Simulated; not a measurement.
# Li2AgIn, PBEsol: a self-consistent calculation at fixed positions

Program: an electronic-structure code (development build), plane waves with its own PAW datasets. The cell matches entry 1509395 of the Crystallography Open Database, at 0.975 times its volume per atom.

## Input

Lengths are in Å, energies in eV and positions fractional. Keys for the starting density, mixing and convergence are left out.

```yaml
crystal:
  lattice:
    - [0.0, 3.257793, 3.257793]
    - [3.257793, 0.0, 3.257793]
    - [3.257793, 3.257793, 0.0]
  atoms:
    - { symbol: Li, position: [0.25, 0.25, 0.25] }
    - { symbol: Ag, position: [0.75, 0.75, 0.75] }
    - { symbol: In, position: [0.0, 0.0, 0.0] }
    - { symbol: Li, position: [0.5, 0.5, 0.5] }
kpoints:
  mp_grid: { grid: [5, 5, 5], shift: [0.0, 0.0, 0.0] }
magnetization:
  spin_polarized: false
scf:
  occupations: { method: fermi_dirac }
  lower_state_search: "off"
hamiltonian:
  pseudopotentials: { kind: paw }
  xc: pbesol
basis:
  ecutwfc: 420
```

## Result

- Free energy: -13454.8961 eV per cell, -3363.7240 eV per atom (its zero depends on the PAW datasets)
- Energy extrapolated to zero smearing: -13454.8672 eV per cell
- Valence electrons: 38
- k-points at the start of the run: 10
- Spin: not polarised

Electrons near each atom are the smooth valence density's integral over a sphere (radii in Å: Li 1.40, Ag 1.40, In 1.40). The spheres may overlap, only waves up to 11 Å⁻¹ are summed, and the values aren't ionic charges.

| Atom | Electrons |
|---|---|
| Li 1 | 2.71 |
| Ag 2 | 18.13 |
| In 3 | 11.55 |
| Li 4 | 2.68 |

Long-wave Fourier components of the smooth valence density, as its integral over the cell times exp(-iG·r), in electrons:

| h k l | d, Å | Re | Im |
|---|---|---|---|
| 0 0 1 | 3.762 | 6.88 | 12.4 |
| 0 1 0 | 3.762 | 6.88 | 12.4 |
| 1 0 0 | 3.762 | 6.88 | 12.4 |
| 1 1 1 | 3.762 | 6.88 | -12.4 |
| 0 1 1 | 3.258 | -5.25 | 0.00 |
| 1 0 1 | 3.258 | -5.25 | 0.00 |
| 1 1 0 | 3.258 | -5.25 | 0.00 |
| 0 1 -1 | 2.304 | 18.7 | 0.00 |
| 1 0 -1 | 2.304 | 18.7 | 0.00 |
| 1 1 2 | 2.304 | 18.7 | 0.00 |
| 1 2 1 | 2.304 | 18.7 | 0.00 |
| 1 -1 0 | 2.304 | 18.7 | 0.00 |
| 2 1 1 | 2.304 | 18.7 | 0.00 |
| 0 1 2 | 1.964 | 3.11 | -6.62 |

This state isn't known to be the ground state.
